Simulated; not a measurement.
# CaMgC2O5, r2SCAN: a self-consistent calculation at fixed positions

Program: an electronic-structure code (development build), plane waves with its own PAW datasets. The cell is a crystal's, with a point defect. It was generated, and needn't be a real material.

## Input

Lengths are in Å, energies in eV and positions fractional. Keys for the starting density, mixing and convergence are left out.

```yaml
crystal:
  lattice:
    - [2.514616, 4.26406, -0.043111]
    - [-2.225056, 4.096883, 0.012086]
    - [-0.158147, -2.806977, 5.646028]
  atoms:
    - { symbol: Ca, position: [0.993375, 0.012473, 0.009646] }
    - { symbol: Mg, position: [0.507046, 0.47353, 0.498196] }
    - { symbol: C, position: [0.279107, 0.239995, 0.746604] }
    - { symbol: C, position: [0.710625, 0.806815, 0.269629] }
    - { symbol: O, position: [0.4874, 0.91531, 0.694902] }
    - { symbol: O, position: [0.282994, 0.45921, 0.72335] }
    - { symbol: O, position: [0.948818, 0.28183, 0.712867] }
    - { symbol: O, position: [0.511405, 0.060037, 0.259485] }
    - { symbol: O, position: [0.006897, 0.739777, 0.269312] }
kpoints:
  mp_grid: { grid: [5, 5, 3], shift: [0.0, 0.5, 0.5] }
magnetization:
  spin_polarized: false
scf:
  occupations: { method: fermi_dirac }
  lower_state_search: "off"
hamiltonian:
  pseudopotentials: { kind: paw }
  xc: r2scan
basis:
  ecutwfc: 500
```

## Result

- Free energy: -7094.8697 eV per cell, -788.3189 eV per atom (its zero depends on the PAW datasets)
- Energy extrapolated to zero smearing: -7094.8697 eV per cell
- Valence electrons: 58
- k-points at the start of the run: 38
- Spin: not polarised

Electrons near each atom are the smooth valence density's integral over a sphere (radii in Å: Ca 1.40, Mg 1.40, C 1.06, O 0.95). The spheres may overlap, only waves up to 11 Å⁻¹ are summed, and the values aren't ionic charges.

| Atom | Electrons |
|---|---|
| Ca 1 | 8.31 |
| Mg 2 | 9.59 |
| C 3 | 6.20 |
| C 4 | 5.92 |
| O 5 | 5.96 |
| O 6 | 6.31 |
| O 7 | 5.81 |
| O 8 | 6.35 |
| O 9 | 5.93 |

Long-wave Fourier components of the smooth valence density, as its integral over the cell times exp(-iG·r), in electrons:

| h k l | d, Å | Re | Im |
|---|---|---|---|
| 0 0 1 | 5.635 | -6.37 | 4.41 |
| 1 0 0 | 4.094 | -3.36 | -2.75 |
| 1 1 -1 | 4.057 | -9.03 | -1.40 |
| 0 1 0 | 3.904 | 2.75 | -2.15 |
| 1 0 -1 | 3.828 | 6.04 | 1.44 |
| 1 1 0 | 3.733 | 0.78 | 5.26 |
| 0 1 -1 | 3.592 | 1.57 | 7.21 |
| 1 1 -2 | 2.978 | 26.6 | -4.90 |
| 1 0 1 | 2.961 | 20.4 | -0.75 |
| 0 1 1 | 2.927 | 21.4 | -5.46 |
| 0 0 2 | 2.817 | -11.7 | -4.69 |
| 1 0 -2 | 2.674 | 1.18 | 2.41 |
| 1 1 1 | 2.619 | 7.65 | 0.09 |
| 0 1 -2 | 2.561 | -1.94 | -0.16 |

This state isn't known to be the ground state.
